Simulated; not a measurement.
# Bi2Pd4O8, PBE: a self-consistent calculation at fixed positions

Program: an electronic-structure code (development build), plane waves with its own PAW datasets. The cell is a known structure type with other elements put in, then strained and with its atoms displaced. It was generated, and needn't be a real material.

## Input

Lengths are in Å, energies in eV and positions fractional. Keys for the starting density, mixing and convergence are left out.

```yaml
crystal:
  lattice:
    - [-0.063129, 6.246386, -0.141818]
    - [6.186948, -0.063129, 0.239783]
    - [2.86839, 3.206084, -5.057118]
  atoms:
    - { symbol: Bi, position: [0.973881, 0.038188, 0.988133] }
    - { symbol: Bi, position: [0.726368, 0.279931, 0.507124] }
    - { symbol: Pd, position: [0.869194, 0.648664, 0.738958] }
    - { symbol: Pd, position: [0.423945, 0.601267, 0.263301] }
    - { symbol: Pd, position: [0.383734, 0.640352, 0.707313] }
    - { symbol: Pd, position: [0.324712, 0.128581, 0.274105] }
    - { symbol: O, position: [0.598459, 0.383984, 0.212019] }
    - { symbol: O, position: [0.116365, 0.418336, 0.733601] }
    - { symbol: O, position: [0.150769, 0.413376, 0.212916] }
    - { symbol: O, position: [0.128508, 0.910479, 0.728807] }
    - { symbol: O, position: [0.130689, 0.909243, 0.262634] }
    - { symbol: O, position: [0.622256, 0.383063, 0.771756] }
    - { symbol: O, position: [0.597593, 0.849652, 0.25738] }
    - { symbol: O, position: [0.632764, 0.830119, 0.796674] }
kpoints:
  mp_grid: { grid: [4, 4, 4], shift: [0.5, 0.0, 0.0] }
magnetization:
  spin_polarized: false
scf:
  occupations: { method: fermi_dirac }
  lower_state_search: "off"
hamiltonian:
  pseudopotentials: { kind: paw }
  xc: pbe
basis:
  ecutwfc: 420
```

## Result

- Free energy: -57206.6370 eV per cell, -4086.1884 eV per atom (its zero depends on the PAW datasets)
- Energy extrapolated to zero smearing: -57206.4759 eV per cell
- Valence electrons: 150
- k-points at the start of the run: 32
- Spin: not polarised

Electrons near each atom are the smooth valence density's integral over a sphere (radii in Å: Bi 1.40, Pd 1.40, O 0.95). The spheres may overlap, only waves up to 11 Å⁻¹ are summed, and the values aren't ionic charges.

| Atom | Electrons |
|---|---|
| Bi 1 | 13.05 |
| Bi 2 | 12.95 |
| Pd 3 | 17.51 |
| Pd 4 | 17.89 |
| Pd 5 | 17.12 |
| Pd 6 | 17.52 |
| O 7 | 5.72 |
| O 8 | 5.64 |
| O 9 | 5.53 |
| O 10 | 5.63 |
| O 11 | 5.59 |
| O 12 | 5.69 |
| O 13 | 5.74 |
| O 14 | 5.58 |

Long-wave Fourier components of the smooth valence density, as its integral over the cell times exp(-iG·r), in electrons:

| h k l | d, Å | Re | Im |
|---|---|---|---|
| 0 1 0 | 5.465 | -14.0 | 10.3 |
| 1 0 1 | 5.428 | -9.99 | 20.4 |
| 1 0 0 | 5.220 | -13.5 | -8.27 |
| 0 1 1 | 5.109 | -11.4 | -12.4 |
| 0 0 1 | 5.091 | -5.73 | 1.04 |
| 1 -1 0 | 4.428 | 16.0 | 0.07 |
| 1 1 1 | 4.350 | -7.62 | 1.34 |
| 1 -1 1 | 3.493 | 16.5 | -2.16 |
| 1 1 0 | 3.345 | 18.2 | -8.72 |
| 1 1 2 | 3.271 | 19.2 | -0.61 |
| 1 -1 -1 | 3.208 | 14.6 | 12.9 |
| 2 0 1 | 3.120 | 11.9 | -4.00 |
| 0 2 1 | 3.086 | 14.9 | -6.74 |
| 0 1 -1 | 3.074 | 28.5 | 15.8 |

This state isn't known to be the ground state.
